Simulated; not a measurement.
# Cd2Cr4O8, a composed functional +U: a self-consistent calculation at fixed positions

Program: an electronic-structure code (development build), plane waves with its own PAW datasets. The cell is a slab in vacuum. It was generated, and needn't be a real material.

## Input

Lengths are in Å, energies in eV and positions fractional. Keys for the starting density, mixing and convergence are left out.

```yaml
crystal:
  lattice:
    - [8.447171, 0.0, 0.0]
    - [-0.064402, -5.843444, 0.0]
    - [0.0, 0.0, 18.9366545]
  atoms:
    - { symbol: Cd, position: [0.095946, 0.072158, 0.45198996] }
    - { symbol: Cd, position: [0.369652, 0.592072, 0.45226656] }
    - { symbol: Cr, position: [0.720859, 0.306795, 0.46204134], spin: 3.0 }
    - { symbol: Cr, position: [0.735425, 0.817991, 0.45368481], spin: 3.0 }
    - { symbol: Cr, position: [0.974439, 0.583772, 0.53625725], spin: 3.0 }
    - { symbol: Cr, position: [0.492202, 0.080295, 0.55113508], spin: 3.0 }
    - { symbol: O, position: [0.521463, 0.876873, 0.44963678] }
    - { symbol: O, position: [0.976932, 0.364439, 0.44886493] }
    - { symbol: O, position: [0.742434, 0.114503, 0.53045284] }
    - { symbol: O, position: [0.751965, 0.603079, 0.51537906] }
    - { symbol: O, position: [0.477757, 0.272426, 0.47202999] }
    - { symbol: O, position: [0.965449, 0.886115, 0.47008961] }
    - { symbol: O, position: [0.232452, 0.625027, 0.54502838] }
    - { symbol: O, position: [0.251626, 0.119744, 0.54406715] }
kpoints:
  mp_grid: { grid: [2, 3, 1], shift: [0.5, 0.0, 0.0] }
magnetization:
  spin_polarized: true
scf:
  occupations: { method: gaussian, width: 0.0232 }
hamiltonian:
  pseudopotentials: { kind: paw }
  xc: { exchange: rpbe, correlation: pbe }
  hubbard:
    projectors: all-electron-ortho-atomic
    sites:
      - { species: Cr, l: d, u_eff: 4.79 }
      - { species: O, l: p, u_eff: 3.49 }
efield:
  axis: 3
  dipole_correction: true
basis:
  ecutwfc: 420
```

## Result

- Free energy: -34574.3780 eV per cell, -2469.5984 eV per atom (its zero depends on the PAW datasets)
- Energy extrapolated to zero smearing: -34574.3780 eV per cell
- Valence electrons: 144
- k-points at the start of the run: 3
- Spin: collinear
- Total spin moment of the cell: about 12.0 μB

Electrons near each atom are the smooth valence density's integral over a sphere (radii in Å: Cd 1.40, Cr 1.40, O 0.95). The spheres may overlap, only waves up to 11 Å⁻¹ are summed, and the values aren't ionic charges. The spin moments are the program's own, from other spheres that don't overlap.

| Atom | Electrons | Spin moment, μB |
|---|---|---|
| Cd 1 | 20.12 | -0.04 |
| Cd 2 | 18.80 | -0.01 |
| Cr 3 | 13.81 | 2.45 |
| Cr 4 | 14.17 | 2.43 |
| Cr 5 | 13.15 | 2.97 |
| Cr 6 | 13.26 | 2.91 |
| O 7 | 5.71 | -0.11 |
| O 8 | 5.68 | -0.20 |
| O 9 | 5.71 | -0.35 |
| O 10 | 5.86 | -0.20 |
| O 11 | 5.73 | -0.12 |
| O 12 | 6.15 | -0.10 |
| O 13 | 5.42 | -0.84 |
| O 14 | 5.43 | -0.84 |

Long-wave Fourier components of the smooth valence density, as the integral over the cell of the density times exp(-iG·r), in electrons:

| h k l | d, Å | Re | Im |
|---|---|---|---|
| 0 0 1 | 18.937 | -137 | -12.3 |
| 0 0 2 | 9.468 | 119 | 22.8 |
| 1 0 0 | 8.447 | -0.72 | 4.97 |
| 1 0 1 | 7.714 | 1.90 | -6.38 |
| 1 0 -1 | 7.714 | -0.99 | -4.28 |
| 0 0 3 | 6.312 | -90.8 | -29.9 |
| 1 0 2 | 6.303 | -2.39 | 8.11 |
| 1 0 -2 | 6.303 | 2.94 | 4.57 |
| 0 1 0 | 5.843 | 5.71 | -0.67 |
| 0 1 1 | 5.584 | -3.64 | 0.44 |
| 0 1 -1 | 5.584 | -6.60 | 0.86 |
| 1 0 3 | 5.056 | 2.22 | -9.64 |
| 1 0 -3 | 5.056 | -4.82 | -5.79 |
| 0 1 2 | 4.973 | 0.89 | -0.08 |

This state isn't known to be the ground state.
